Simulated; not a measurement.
# Ga4Al4Rh6, r2SCAN: a self-consistent calculation at fixed positions

Program: an electronic-structure code (development build), plane waves with its own PAW datasets. The cell is a known structure type with other elements put in, at an estimated volume. It was generated, and needn't be a real material.

## Input

Lengths are in Å, energies in eV and positions fractional. Keys for the starting density, mixing and convergence are left out.

```yaml
crystal:
  lattice:
    - [0.0, 3.445584, 0.0]
    - [7.871278, -1.722792, 0.0]
    - [-2.72459, 1.722792, -8.401932]
  atoms:
    - { symbol: Ga, position: [0.57516, 0.98286, 0.83254] }
    - { symbol: Ga, position: [0.42484, 0.01714, 0.16746] }
    - { symbol: Al, position: [0.07274, 0.61374, 0.46826] }
    - { symbol: Al, position: [0.92726, 0.38626, 0.53174] }
    - { symbol: Rh, position: [0.46514, 0.62346, 0.69318] }
    - { symbol: Rh, position: [0.53486, 0.37654, 0.30682] }
    - { symbol: Rh, position: [0.1689, 0.94798, 0.61018] }
    - { symbol: Rh, position: [0.8311, 0.05202, 0.38982] }
    - { symbol: Rh, position: [0.24622, 0.68896, 0.19652] }
    - { symbol: Rh, position: [0.75378, 0.31104, 0.80348] }
    - { symbol: Ga, position: [0.85877, 0.65994, 0.9424] }
    - { symbol: Ga, position: [0.14123, 0.34006, 0.0576] }
    - { symbol: Al, position: [0.65929, 0.73369, 0.41511] }
    - { symbol: Al, position: [0.34071, 0.26631, 0.58489] }
kpoints:
  mp_grid: { grid: [5, 3, 2], shift: [0.0, 0.5, 0.0] }
magnetization:
  spin_polarized: false
scf:
  occupations: { method: fermi_dirac }
  lower_state_search: "off"
hamiltonian:
  pseudopotentials: { kind: paw }
  xc: r2scan
basis:
  ecutwfc: 500
```

## Result

- Free energy: -55813.1602 eV per cell, -3986.6543 eV per atom (its zero depends on the PAW datasets)
- Energy extrapolated to zero smearing: -55813.0790 eV per cell
- Valence electrons: 166
- k-points at the start of the run: 16
- Spin: not polarised

Electrons near each atom are the smooth valence density's integral over a sphere (radii in Å: Ga 1.40, Al 1.40, Rh 1.40). The spheres may overlap, only waves up to 11 Å⁻¹ are summed, and the values aren't ionic charges.

| Atom | Electrons |
|---|---|
| Ga 1 | 11.91 |
| Ga 2 | 11.91 |
| Al 3 | 3.22 |
| Al 4 | 3.22 |
| Rh 5 | 16.28 |
| Rh 6 | 16.28 |
| Rh 7 | 16.34 |
| Rh 8 | 16.34 |
| Rh 9 | 16.22 |
| Rh 10 | 16.22 |
| Ga 11 | 11.79 |
| Ga 12 | 11.79 |
| Al 13 | 2.88 |
| Al 14 | 2.88 |

Long-wave Fourier components of the smooth valence density, as its integral over the cell times exp(-iG·r), in electrons:

| h k l | d, Å | Re | Im |
|---|---|---|---|
| 0 0 1 | 8.402 | 0.77 | 0.00 |
| 0 1 0 | 7.487 | 2.66 | 0.00 |
| 0 1 -1 | 6.712 | -9.13 | 0.00 |
| 0 1 1 | 4.891 | -20.6 | 0.00 |
| 0 1 -2 | 4.268 | -13.7 | 0.00 |
| 0 0 2 | 4.201 | -27.2 | 0.00 |
| 0 2 -1 | 3.895 | -17.8 | 0.00 |
| 0 2 0 | 3.744 | 11.7 | 0.00 |
| 0 2 -2 | 3.356 | 2.63 | 0.00 |
| 1 0 0 | 3.337 | -15.2 | 0.00 |
| 1 -1 1 | 3.337 | -15.2 | 0.00 |
| 0 1 2 | 3.260 | 22.0 | 0.00 |
| 1 0 1 | 3.250 | -14.9 | 0.00 |
| 1 -1 0 | 3.250 | -14.9 | 0.00 |

This state isn't known to be the ground state.
